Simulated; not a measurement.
# Zn2C2O6, a composed functional: a self-consistent calculation at fixed positions

Program: an electronic-structure code (development build), plane waves with its own PAW datasets. The cell is strained, with displaced atoms. It was generated, and needn't be a real material.

## Input

Lengths are in Å, energies in eV and positions fractional. Keys for the starting density, mixing and convergence are left out.

```yaml
crystal:
  lattice:
    - [4.513936, 0.008361, -0.014295]
    - [-2.249727, 3.913539, 0.006539]
    - [-2.269941, 1.300971, 4.862446]
  atoms:
    - { symbol: Zn, position: [0.986688, 0.997739, 0.978845] }
    - { symbol: Zn, position: [0.526221, 0.530089, 0.5005] }
    - { symbol: C, position: [0.258661, 0.749515, 0.773992] }
    - { symbol: C, position: [0.769112, 0.237188, 0.252547] }
    - { symbol: O, position: [0.539441, 0.698664, 0.782964] }
    - { symbol: O, position: [0.22466, 0.01723, 0.750391] }
    - { symbol: O, position: [0.949503, 0.471789, 0.761624] }
    - { symbol: O, position: [0.460613, 0.272532, 0.235711] }
    - { symbol: O, position: [0.748752, 0.981368, 0.226317] }
    - { symbol: O, position: [0.032071, 0.560967, 0.256537] }
kpoints:
  mp_grid: { grid: [3, 3, 2], shift: [0, 0, 0] }
magnetization:
  spin_polarized: false
scf:
  occupations: { method: fermi_dirac, width: 0.0533 }
hamiltonian:
  pseudopotentials: { kind: paw }
  xc: { exchange: pbe, correlation: pbe, exx: { coeff: 0.346 } }
basis:
  ecutwfc: 420
```

## Result

The hybrid ran on the mesh above. Its free energy and density were then corrected to a 5×5×4 mesh, by adding the change that a PBE run showed between the two meshes.

- Free energy: -10541.1301 eV per cell, -1054.1130 eV per atom (its zero depends on the PAW datasets)
- Valence electrons: 68
- k-points at the start of the run: 10
- Spin: not polarised

Electrons near each atom are the smooth valence density's integral over a sphere (radii in Å: Zn 1.40, C 1.06, O 0.95). The spheres may overlap, only waves up to 11 Å⁻¹ are summed, and the values aren't ionic charges.

| Atom | Electrons |
|---|---|
| Zn 1 | 12.10 |
| Zn 2 | 11.79 |
| C 3 | 5.64 |
| C 4 | 5.72 |
| O 5 | 5.96 |
| O 6 | 6.12 |
| O 7 | 6.02 |
| O 8 | 5.87 |
| O 9 | 6.22 |
| O 10 | 5.96 |

Long-wave Fourier components of the smooth valence density, as the integral over the cell of the density times exp(-iG·r), in electrons:

| h k l | d, Å | Re | Im |
|---|---|---|---|
| 0 0 1 | 4.855 | 2.90 | 1.24 |
| 0 1 0 | 3.784 | -1.66 | 2.67 |
| 1 0 0 | 3.778 | 0.96 | 2.89 |
| 1 -1 -1 | 3.777 | -0.71 | -1.17 |
| 1 0 -1 | 3.458 | 7.46 | -1.64 |
| 0 1 1 | 3.450 | 7.89 | -0.78 |
| 1 -1 0 | 3.434 | 10.2 | -0.49 |
| 1 -1 -2 | 2.670 | 22.7 | 1.18 |
| 0 1 -1 | 2.668 | 23.9 | -0.74 |
| 1 0 1 | 2.660 | 21.8 | 1.33 |
| 0 0 2 | 2.428 | -10.6 | 3.05 |
| 1 0 -2 | 2.344 | -1.82 | -0.48 |
| 0 1 2 | 2.337 | -1.18 | 0.92 |
| 1 -1 1 | 2.329 | 1.02 | 3.28 |

This state isn't known to be the ground state.
